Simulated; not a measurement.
# K2W8Al2, PBE: a self-consistent calculation at fixed positions

Program: an electronic-structure code (development build), plane waves with its own PAW datasets. The cell is a known structure type with other elements put in, at an estimated volume. It was generated, and needn't be a real material.

## Input

Lengths are in Å, energies in eV and positions fractional. Keys for the starting density, mixing and convergence are left out.

```yaml
crystal:
  lattice:
    - [0.0, 6.314674, 0.0]
    - [6.314674, 0.0, 0.0]
    - [3.157337, 3.157337, -7.345653]
  atoms:
    - { symbol: K, position: [0.375, 0.125, 0.75] }
    - { symbol: K, position: [0.625, 0.875, 0.25] }
    - { symbol: W, position: [0.8952, 0.7999, 0.9182] }
    - { symbol: W, position: [0.2999, 0.1866, 0.4182] }
    - { symbol: W, position: [0.6866, 0.2819, 0.9182] }
    - { symbol: W, position: [0.7819, 0.3952, 0.4182] }
    - { symbol: W, position: [0.1048, 0.2001, 0.0818] }
    - { symbol: W, position: [0.7001, 0.8134, 0.5818] }
    - { symbol: W, position: [0.3134, 0.7181, 0.0818] }
    - { symbol: W, position: [0.2181, 0.6048, 0.5818] }
    - { symbol: Al, position: [0.875, 0.625, 0.75] }
    - { symbol: Al, position: [0.125, 0.375, 0.25] }
kpoints:
  mp_grid: { grid: [3, 3, 3], shift: [0.0, 0.0, 0.0] }
magnetization:
  spin_polarized: false
scf:
  occupations: { method: fermi_dirac }
  lower_state_search: "off"
hamiltonian:
  pseudopotentials: { kind: paw }
  xc: pbe
basis:
  ecutwfc: 420
```

## Result

- Free energy: -87183.3120 eV per cell, -7265.2760 eV per atom (its zero depends on the PAW datasets)
- Energy extrapolated to zero smearing: -87182.9710 eV per cell
- Valence electrons: 136
- k-points at the start of the run: 6
- Spin: not polarised

Electrons near each atom are the smooth valence density's integral over a sphere (radii in Å: K 1.40, W 1.40, Al 1.40). The spheres may overlap, only waves up to 11 Å⁻¹ are summed, and the values aren't ionic charges.

| Atom | Electrons |
|---|---|
| K 1 | 8.12 |
| K 2 | 8.12 |
| W 3 | 12.10 |
| W 4 | 12.10 |
| W 5 | 12.10 |
| W 6 | 12.10 |
| W 7 | 12.10 |
| W 8 | 12.10 |
| W 9 | 12.10 |
| W 10 | 12.10 |
| Al 11 | 4.27 |
| Al 12 | 4.27 |

Long-wave Fourier components of the smooth valence density, as its integral over the cell times exp(-iG·r), in electrons:

| h k l | d, Å | Re | Im |
|---|---|---|---|
| 0 1 0 | 5.801 | 0.72 | 0.00 |
| 0 1 1 | 5.801 | 0.72 | 0.00 |
| 1 0 0 | 5.801 | -0.72 | 0.00 |
| 1 0 1 | 5.801 | 0.72 | 0.00 |
| 0 1 2 | 3.870 | 15.2 | 0.00 |
| 0 1 -1 | 3.870 | 15.2 | 0.00 |
| 1 0 2 | 3.870 | -15.2 | 0.00 |
| 1 0 -1 | 3.870 | 15.2 | 0.00 |
| 1 1 0 | 3.816 | -12.9 | 0.00 |
| 1 1 2 | 3.816 | 12.9 | 0.00 |
| 1 -1 1 | 3.816 | 12.9 | 0.00 |
| 1 -1 -1 | 3.816 | -12.9 | 0.00 |
| 0 0 2 | 3.673 | 22.5 | 0.00 |
| 0 2 1 | 3.157 | -10.1 | 0.00 |

This state isn't known to be the ground state.
